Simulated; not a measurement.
# Fe2K2S4, r2SCAN +U with spin-orbit coupling: a self-consistent calculation at fixed positions

Program: an electronic-structure code (development build), plane waves with its own PAW datasets. The cell is strained, with displaced atoms. It was generated, and needn't be a real material.

## Input

Lengths are in Å, energies in eV and positions fractional. Keys for the starting density, mixing and convergence are left out.

```yaml
crystal:
  lattice:
    - [3.473543, 5.557565, 0.007647]
    - [3.484912, -5.564698, 0.011829]
    - [2.096397, -0.000316, -4.898298]
  atoms:
    - { symbol: Fe, position: [0.999166, 0.972251, 0.748765], spin: 4, spin_axis: [0.39346, -6.0e-05, -0.91934] }
    - { symbol: Fe, position: [0.022727, 0.007887, 0.266788], spin: -4, spin_axis: [0.39346, -6.0e-05, -0.91934] }
    - { symbol: K, position: [0.341822, 0.661756, 0.733424] }
    - { symbol: K, position: [0.640919, 0.342113, 0.243605] }
    - { symbol: S, position: [0.325611, 0.10489, 0.872497] }
    - { symbol: S, position: [0.954104, 0.68187, 0.605673] }
    - { symbol: S, position: [0.672174, 0.910195, 0.11455] }
    - { symbol: S, position: [0.075133, 0.321928, 0.384603] }
kpoints:
  mp_grid: { grid: [3, 3, 4], shift: [0.0, 0.5, 0.0] }
magnetization:
  noncollinear: true
  spin_orbit: true
scf:
  occupations: { method: methfessel_paxton, width: 0.0291 }
hamiltonian:
  pseudopotentials: { kind: paw_fr }
  xc: r2scan
  hubbard:
    projectors: all-electron-ortho-atomic
    sites: [{ species: Fe, l: d, u_eff: 4.76 }]
total_charge: 2
basis:
  ecutwfc: 500
```

## Result

- Free energy: -15686.9543 eV per cell, -1960.8693 eV per atom (its zero depends on the PAW datasets)
- Energy extrapolated to zero smearing: -15686.9543 eV per cell
- Valence electrons: 72
- k-points at the start of the run: 36
- Spin: spinor wavefunctions
- Total spin moment of the cell: about (-0.8, 0.0, 1.8) μB

Electrons near each atom are the smooth valence density's integral over a sphere (radii in Å: Fe 1.40, K 1.40, S 1.32). The spheres may overlap, only waves up to 11 Å⁻¹ are summed, and the values aren't ionic charges. The spin moments are the program's own, under a smooth weight round each atom that overlaps its neighbours', so an atom can show some of a neighbour's spin and they needn't add up to the total.

| Atom | Electrons | Spin moment (x, y, z), μB |
|---|---|---|
| Fe 1 | 15.52 | 1.39, 0.00, -3.26 |
| Fe 2 | 15.44 | -1.45, 0.00, 3.38 |
| K 3 | 7.82 | 0.00, 0.00, 0.01 |
| K 4 | 7.80 | 0.00, 0.00, 0.01 |
| S 5 | 5.20 | -0.12, 0.00, 0.28 |
| S 6 | 5.32 | -0.04, 0.00, 0.09 |
| S 7 | 5.05 | -0.18, 0.00, 0.43 |
| S 8 | 5.18 | -0.15, 0.00, 0.35 |

Eigenvalues of the Hubbard occupation matrices (spin and orbital together):

- Fe 1 3d: 0.08 0.14 0.25 0.31 0.38 0.97 0.97 0.99 0.99 0.99
- Fe 2 3d: 0.10 0.12 0.21 0.26 0.41 0.98 0.99 0.99 0.99 1.00

Long-wave Fourier components of the smooth valence density, as its integral over the cell times exp(-iG·r), in electrons:

| h k l | d, Å | Re | Im |
|---|---|---|---|
| 1 -1 0 | 5.561 | 23.2 | -3.91 |
| 0 1 0 | 5.556 | 23.8 | 1.52 |
| 1 0 0 | 5.545 | 23.8 | -3.26 |
| 0 0 1 | 4.904 | -2.44 | 0.13 |
| 0 1 1 | 4.512 | -9.41 | -0.82 |
| 1 0 1 | 4.509 | 1.80 | 2.34 |
| 1 -1 1 | 3.680 | -1.19 | -1.16 |
| 1 -1 -1 | 3.677 | 0.66 | 0.54 |
| 1 1 1 | 3.346 | -6.61 | 0.19 |
| 1 -2 0 | 3.212 | 31.7 | -2.84 |
| 2 -1 0 | 3.206 | 29.4 | -4.07 |
| 1 1 0 | 3.202 | 24.4 | 0.93 |
| 0 1 -1 | 3.181 | 16.7 | -0.95 |
| 1 0 -1 | 3.178 | -16.0 | 0.62 |

This state isn't known to be the ground state.
